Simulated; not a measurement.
# Sr6O2Co2, BLYP +U: a self-consistent calculation at fixed positions

Program: an electronic-structure code (development build), plane waves with its own PAW datasets. The cell is a known structure type with other elements put in, at an estimated volume. It was generated, and needn't be a real material.

## Input

Lengths are in Å, energies in eV and positions fractional. Keys for the starting density, mixing and convergence are left out.

```yaml
crystal:
  lattice:
    - [4.970841, 0.0, 0.0]
    - [0.0, 9.941682, 0.0]
    - [0.0, 0.0, 4.970841]
  atoms:
    - { symbol: Sr, position: [0.0, 0.25, 0.5] }
    - { symbol: Sr, position: [0.0, 0.75, 0.5] }
    - { symbol: Sr, position: [0.5, 0.0, 0.5] }
    - { symbol: Sr, position: [0.5, 0.5, 0.5] }
    - { symbol: Sr, position: [0.5, 0.25, 0.0] }
    - { symbol: Sr, position: [0.5, 0.75, 0.0] }
    - { symbol: O, position: [0.5, 0.25, 0.5] }
    - { symbol: O, position: [0.5, 0.75, 0.5] }
    - { symbol: Co, position: [0.0, 0.0, 0.0] }
    - { symbol: Co, position: [0.0, 0.5, 0.0] }
kpoints:
  mp_grid: { grid: [4, 2, 4], shift: [0.5, 0.0, 0.5] }
magnetization:
  spin_polarized: true
  magnetic_field: 9.03
scf:
  occupations: { method: cold, width: 0.0159 }
hamiltonian:
  pseudopotentials: { kind: paw }
  xc: blyp
  hubbard:
    projectors: all-electron-ortho-atomic
    sites: [{ species: Co, l: d, u_eff: 5.01 }]
basis:
  ecutwfc: 420
```

## Result

- Free energy: -32748.3600 eV per cell, -3274.8360 eV per atom (its zero depends on the PAW datasets)
- Energy extrapolated to zero smearing: -32748.3600 eV per cell
- Valence electrons: 106
- k-points at the start of the run: 6
- Spin: collinear
- Total spin moment of the cell: about 3.8 μB

Electrons near each atom are the smooth valence density's integral over a sphere (radii in Å: Sr 1.40, O 0.95, Co 1.39). The spheres may overlap, only waves up to 11 Å⁻¹ are summed, and the values aren't ionic charges. The spin moments are the program's own, from other spheres that don't overlap.

| Atom | Electrons | Spin moment, μB |
|---|---|---|
| Sr 1 | 8.15 | -0.01 |
| Sr 2 | 8.15 | -0.01 |
| Sr 3 | 8.14 | -0.01 |
| Sr 4 | 8.14 | -0.01 |
| Sr 5 | 8.15 | -0.01 |
| Sr 6 | 8.15 | -0.01 |
| O 7 | 5.72 | 0.00 |
| O 8 | 5.72 | 0.00 |
| Co 9 | 16.13 | 2.01 |
| Co 10 | 16.13 | 2.01 |

Long-wave Fourier components of the smooth valence density, as its integral over the cell times exp(-iG·r), in electrons:

| h k l | d, Å | Re | Im |
|---|---|---|---|
| 0 0 1 | 4.971 | 5.12 | 0.00 |
| 0 2 0 | 4.971 | 5.04 | 0.00 |
| 1 0 0 | 4.971 | 5.12 | 0.00 |
| 0 2 1 | 3.515 | 26.2 | 0.00 |
| 0 2 -1 | 3.515 | 26.2 | 0.00 |
| 1 0 1 | 3.515 | 26.2 | 0.00 |
| 1 0 -1 | 3.515 | 26.2 | 0.00 |
| 1 2 0 | 3.515 | 26.2 | 0.00 |
| 1 -2 0 | 3.515 | 26.2 | 0.00 |
| 1 2 1 | 2.870 | 41.8 | 0.00 |
| 1 2 -1 | 2.870 | 41.8 | 0.00 |
| 1 -2 1 | 2.870 | 41.8 | 0.00 |
| 1 -2 -1 | 2.870 | 41.8 | 0.00 |
| 0 0 2 | 2.485 | 52.2 | 0.00 |

This state isn't known to be the ground state.
